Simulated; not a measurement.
# O10V4Li2, RPBE: a self-consistent calculation at fixed positions

Program: an electronic-structure code (development build), plane waves with its own PAW datasets. The cell is strained, with displaced atoms. It was generated, and needn't be a real material.

## Input

Lengths are in Å, energies in eV and positions fractional. Keys for the starting density, mixing and convergence are left out.

```yaml
crystal:
  lattice:
    - [-11.30493897, 0.05016477, 0.14225522]
    - [-0.00068815, -5.00739256, 1.87059878]
    - [-0.04488748, 4.96824273, 1.76293187]
  atoms:
    - { symbol: O, position: [0.87409645, 0.94642827, 0.02098646] }
    - { symbol: O, position: [0.12736108, 0.05972976, 0.96593709] }
    - { symbol: O, position: [0.37099248, 0.03105119, 0.94171852] }
    - { symbol: O, position: [0.6304622, 0.95985726, 0.05415303] }
    - { symbol: V, position: [0.59366655, 0.78836099, 0.20188574] }
    - { symbol: V, position: [0.40650488, 0.21709232, 0.81802887] }
    - { symbol: V, position: [0.1088872, 0.19276868, 0.7755046] }
    - { symbol: V, position: [0.90397234, 0.80460318, 0.22505597] }
    - { symbol: O, position: [0.92284312, 0.22607381, 0.75139066] }
    - { symbol: O, position: [0.07653253, 0.74051718, 0.21859237] }
    - { symbol: O, position: [0.42649321, 0.75788377, 0.23823599] }
    - { symbol: O, position: [0.56808646, 0.25152111, 0.77286658] }
    - { symbol: Li, position: [0.25366809, 0.89732431, 0.11213904] }
    - { symbol: Li, position: [0.75034246, 0.08609723, 0.88761252] }
    - { symbol: O, position: [0.74711183, 0.70878303, 0.28551819] }
    - { symbol: O, position: [0.24994262, 0.27695697, 0.71279106] }
kpoints:
  mp_grid: { grid: [2, 5, 5], shift: [0.0, 0.5, 0.5] }
magnetization:
  spin_polarized: false
scf:
  occupations: { method: cold, width: 0.0117 }
  lower_state_search: "off"
hamiltonian:
  pseudopotentials: { kind: paw }
  xc: rpbe
basis:
  ecutwfc: 420
```

## Result

- Free energy: -17782.4171 eV per cell, -1111.4011 eV per atom (its zero depends on the PAW datasets)
- Energy extrapolated to zero smearing: -17782.4171 eV per cell
- Valence electrons: 118
- k-points at the start of the run: 26
- Spin: not polarised

Electrons near each atom are the smooth valence density's integral over a sphere (radii in Å: O 0.95, V 1.40, Li 1.40). The spheres may overlap, only waves up to 11 Å⁻¹ are summed, and the values aren't ionic charges.

| Atom | Electrons |
|---|---|
| O 1 | 5.57 |
| O 2 | 5.69 |
| O 3 | 5.74 |
| O 4 | 5.68 |
| V 5 | 13.90 |
| V 6 | 14.13 |
| V 7 | 14.07 |
| V 8 | 13.43 |
| O 9 | 5.75 |
| O 10 | 5.77 |
| O 11 | 5.80 |
| O 12 | 5.82 |
| Li 13 | 3.05 |
| Li 14 | 3.20 |
| O 15 | 5.69 |
| O 16 | 5.77 |

Long-wave Fourier components of the smooth valence density, as its integral over the cell times exp(-iG·r), in electrons:

| h k l | d, Å | Re | Im |
|---|---|---|---|
| 1 0 0 | 11.302 | -0.99 | -0.91 |
| 2 0 0 | 5.651 | 11.0 | -0.27 |
| 0 1 -1 | 4.987 | -47.6 | -1.91 |
| 1 -1 1 | 4.578 | 10.8 | 0.73 |
| 1 1 -1 | 4.547 | -9.72 | 1.25 |
| 3 0 0 | 3.767 | -3.32 | 0.62 |
| 2 -1 1 | 3.756 | -16.3 | 0.53 |
| 2 1 -1 | 3.722 | -13.7 | 1.68 |
| 0 1 0 | 3.437 | 30.5 | 0.18 |
| 0 0 1 | 3.389 | 30.5 | 0.18 |
| 1 1 0 | 3.307 | -20.1 | 0.14 |
| 1 0 1 | 3.271 | 18.4 | -0.62 |
| 1 -1 0 | 3.269 | 23.2 | -0.30 |
| 1 0 -1 | 3.223 | -23.5 | -1.07 |

This state isn't known to be the ground state.
